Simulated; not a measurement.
# N6MoBa2Nd, r2SCAN: a self-consistent calculation at fixed positions

Program: an electronic-structure code (development build), plane waves with its own PAW datasets. The cell is a known structure type with other elements put in, then strained and with its atoms displaced. It was generated, and needn't be a real material.

## Input

Lengths are in Å, energies in eV and positions fractional. Keys for the starting density, mixing and convergence are left out.

```yaml
crystal:
  lattice:
    - [-0.023153, 4.399677, 4.420938]
    - [4.228792, 0.058751, 4.339033]
    - [4.303009, 4.391989, -0.015466]
  atoms:
    - { symbol: "N", position: [0.752254, 0.26239, 0.289394] }
    - { symbol: "N", position: [0.318366, 0.733406, 0.260323] }
    - { symbol: "N", position: [0.279842, 0.665786, 0.748557] }
    - { symbol: "N", position: [0.705763, 0.28157, 0.711906] }
    - { symbol: "N", position: [0.291609, 0.296897, 0.743497] }
    - { symbol: "N", position: [0.697252, 0.764669, 0.294215] }
    - { symbol: Mo, position: [0.53024, 0.481698, 0.466088] }
    - { symbol: Ba, position: [0.252464, 0.251076, 0.265141] }
    - { symbol: Ba, position: [0.769168, 0.720569, 0.763003] }
    - { symbol: Nd, position: [0.98058, 0.995304, 0.014513] }
kpoints:
  mp_grid: { grid: [4, 4, 4], shift: [0.5, 0.0, 0.5] }
magnetization:
  spin_polarized: false
scf:
  occupations: { method: fermi_dirac, width: 0.0571 }
  lower_state_search: standard
hamiltonian:
  pseudopotentials: { kind: paw }
  xc: r2scan
basis:
  ecutwfc: 500
```

## Result

- Free energy: -26549.6223 eV per cell, -2654.9622 eV per atom (its zero depends on the PAW datasets)
- Energy extrapolated to zero smearing: -26549.5549 eV per cell
- Valence electrons: 78
- k-points at the start of the run: 32
- Spin: not polarised

Electrons near each atom are the smooth valence density's integral over a sphere (radii in Å: N 1.02, Mo 1.40, Ba 1.40, Nd 1.40). The spheres may overlap, only waves up to 11 Å⁻¹ are summed, and the values aren't ionic charges.

| Atom | Electrons |
|---|---|
| N 1 | 5.12 |
| N 2 | 4.86 |
| N 3 | 4.61 |
| N 4 | 4.82 |
| N 5 | 4.71 |
| N 6 | 4.78 |
| Mo 7 | 14.57 |
| Ba 8 | 7.37 |
| Ba 9 | 7.36 |
| Nd 10 | 11.59 |

Long-wave Fourier components of the smooth valence density, as its integral over the cell times exp(-iG·r), in electrons:

| h k l | d, Å | Re | Im |
|---|---|---|---|
| 1 0 0 | 5.057 | -6.30 | 3.61 |
| 0 0 1 | 5.047 | -4.38 | -3.26 |
| 1 1 1 | 5.022 | -8.08 | -0.25 |
| 0 1 0 | 4.932 | -6.57 | -1.33 |
| 1 1 0 | 4.386 | 16.7 | 1.68 |
| 1 0 1 | 4.366 | 17.3 | -0.33 |
| 0 1 1 | 4.276 | 16.4 | -0.43 |
| 2 1 1 | 3.119 | 17.2 | 1.31 |
| 1 0 -1 | 3.097 | 14.8 | -3.83 |
| 1 1 2 | 3.074 | 15.1 | -0.86 |
| 0 1 -1 | 3.071 | 14.4 | 5.05 |
| 1 -1 0 | 3.037 | 15.1 | 1.02 |
| 1 2 1 | 3.028 | 16.2 | 3.87 |
| 2 1 0 | 2.663 | 0.29 | 3.42 |

This state isn't known to be the ground state.
